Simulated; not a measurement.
# K2Li2S2O8, PBE: a self-consistent calculation at fixed positions

Program: an electronic-structure code (development build), plane waves with its own PAW datasets. The cell matches entry 2102090 of the Crystallography Open Database, at 0.998 times its volume per atom.

## Input

Lengths are in Å, energies in eV and positions fractional. Keys for the starting density, mixing and convergence are left out.

```yaml
crystal:
  lattice:
    - [2.599221, 4.501978, 0.0]
    - [-2.599221, 4.501978, 0.0]
    - [0.0, 0.0, 8.641084]
  atoms:
    - { symbol: K, position: [0.0, 0.0, 0.0] }
    - { symbol: K, position: [0.0, 0.0, 0.5] }
    - { symbol: Li, position: [0.33333, 0.33334, 0.311] }
    - { symbol: Li, position: [0.66667, 0.66666, 0.811] }
    - { symbol: S, position: [0.33333, 0.33334, 0.70785] }
    - { symbol: S, position: [0.66667, 0.66666, 0.20785] }
    - { symbol: O, position: [0.33333, 0.33334, 0.5411] }
    - { symbol: O, position: [0.66667, 0.66666, 0.0411] }
    - { symbol: O, position: [0.3589, 0.0622, 0.7615] }
    - { symbol: O, position: [0.9378, 0.4211, 0.2615] }
    - { symbol: O, position: [0.5789, 0.3589, 0.7615] }
    - { symbol: O, position: [0.6411, 0.9378, 0.2615] }
    - { symbol: O, position: [0.0622, 0.5789, 0.7615] }
    - { symbol: O, position: [0.4211, 0.6411, 0.2615] }
kpoints:
  mp_grid: { grid: [4, 4, 2], shift: [0.0, 0.0, 0.5] }
magnetization:
  spin_polarized: false
scf:
  occupations: { method: fermi_dirac }
  lower_state_search: "off"
hamiltonian:
  pseudopotentials: { kind: paw }
  xc: pbe
basis:
  ecutwfc: 420
```

## Result

- Free energy: -9834.2562 eV per cell, -702.4469 eV per atom (its zero depends on the PAW datasets)
- Energy extrapolated to zero smearing: -9834.2562 eV per cell
- Valence electrons: 84
- k-points at the start of the run: 4
- Spin: not polarised

Electrons near each atom are the smooth valence density's integral over a sphere (radii in Å: K 1.40, Li 1.40, S 1.32, O 0.95). The spheres may overlap, only waves up to 11 Å⁻¹ are summed, and the values aren't ionic charges.

| Atom | Electrons |
|---|---|
| K 1 | 7.81 |
| K 2 | 7.81 |
| Li 3 | 3.65 |
| Li 4 | 3.65 |
| S 5 | 11.27 |
| S 6 | 11.27 |
| O 7 | 6.03 |
| O 8 | 6.03 |
| O 9 | 6.06 |
| O 10 | 6.06 |
| O 11 | 6.06 |
| O 12 | 6.06 |
| O 13 | 6.06 |
| O 14 | 6.06 |

Long-wave Fourier components of the smooth valence density, as its integral over the cell times exp(-iG·r), in electrons:

| h k l | d, Å | Re | Im |
|---|---|---|---|
| 0 1 0 | 4.502 | -4.38 | 0.00 |
| 1 0 0 | 4.502 | -4.38 | 0.00 |
| 1 1 0 | 4.502 | -4.38 | 0.00 |
| 0 0 2 | 4.321 | -18.7 | -1.15 |
| 0 1 1 | 3.993 | 11.4 | 11.1 |
| 0 1 -1 | 3.993 | -11.4 | 11.1 |
| 1 0 1 | 3.993 | 11.4 | 11.1 |
| 1 0 -1 | 3.993 | -11.4 | 11.1 |
| 1 1 1 | 3.993 | -11.4 | -11.1 |
| 1 1 -1 | 3.993 | 11.4 | -11.1 |
| 0 1 2 | 3.117 | 15.2 | 1.38 |
| 0 1 -2 | 3.117 | 15.2 | -1.38 |
| 1 0 2 | 3.117 | 15.2 | 1.38 |
| 1 0 -2 | 3.117 | 15.2 | -1.38 |

This state isn't known to be the ground state.
